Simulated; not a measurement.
# OAg, PBE: a self-consistent calculation at fixed positions

Program: an electronic-structure code (development build), plane waves with its own PAW datasets. The cell is a known structure type with other elements put in, at an estimated volume. It was generated, and needn't be a real material.

## Input

Lengths are in Å, energies in eV and positions fractional. Keys for the starting density, mixing and convergence are left out.

```yaml
crystal:
  lattice:
    - [3.037899, 0.0, 0.0]
    - [0.0, 3.037899, 0.0]
    - [0.0, 0.0, 3.037899]
  atoms:
    - { symbol: O, position: [0.5, 0.5, 0.5] }
    - { symbol: Ag, position: [0.0, 0.0, 0.0] }
kpoints:
  mp_grid: { grid: [6, 6, 6], shift: [0.5, 0.5, 0.5] }
magnetization:
  spin_polarized: false
scf:
  occupations: { method: fermi_dirac }
  lower_state_search: "off"
hamiltonian:
  pseudopotentials: { kind: paw }
  xc: pbe
basis:
  ecutwfc: 420
```

## Result

- Free energy: -8154.6682 eV per cell, -4077.3341 eV per atom (its zero depends on the PAW datasets)
- Energy extrapolated to zero smearing: -8154.6191 eV per cell
- Valence electrons: 25
- k-points at the start of the run: 10
- Spin: not polarised

Electrons near each atom are the smooth valence density's integral over a sphere (radii in Å: O 0.95, Ag 1.40). The spheres may overlap, only waves up to 11 Å⁻¹ are summed, and the values aren't ionic charges.

| Atom | Electrons |
|---|---|
| O 1 | 5.32 |
| Ag 2 | 17.75 |

Long-wave Fourier components of the smooth valence density, as its integral over the cell times exp(-iG·r), in electrons:

| h k l | d, Å | Re | Im |
|---|---|---|---|
| 0 0 1 | 3.038 | 8.28 | 0.00 |
| 0 1 0 | 3.038 | 8.28 | 0.00 |
| 1 0 0 | 3.038 | 8.28 | 0.00 |
| 0 1 1 | 2.148 | 12.4 | 0.00 |
| 0 1 -1 | 2.148 | 12.4 | 0.00 |
| 1 0 1 | 2.148 | 12.4 | 0.00 |
| 1 0 -1 | 2.148 | 12.4 | 0.00 |
| 1 1 0 | 2.148 | 12.4 | 0.00 |
| 1 -1 0 | 2.148 | 12.4 | 0.00 |
| 1 1 1 | 1.754 | 4.57 | 0.00 |
| 1 1 -1 | 1.754 | 4.57 | 0.00 |
| 1 -1 1 | 1.754 | 4.57 | 0.00 |
| 1 -1 -1 | 1.754 | 4.57 | 0.00 |
| 0 0 2 | 1.519 | 7.01 | 0.00 |

This state isn't known to be the ground state.
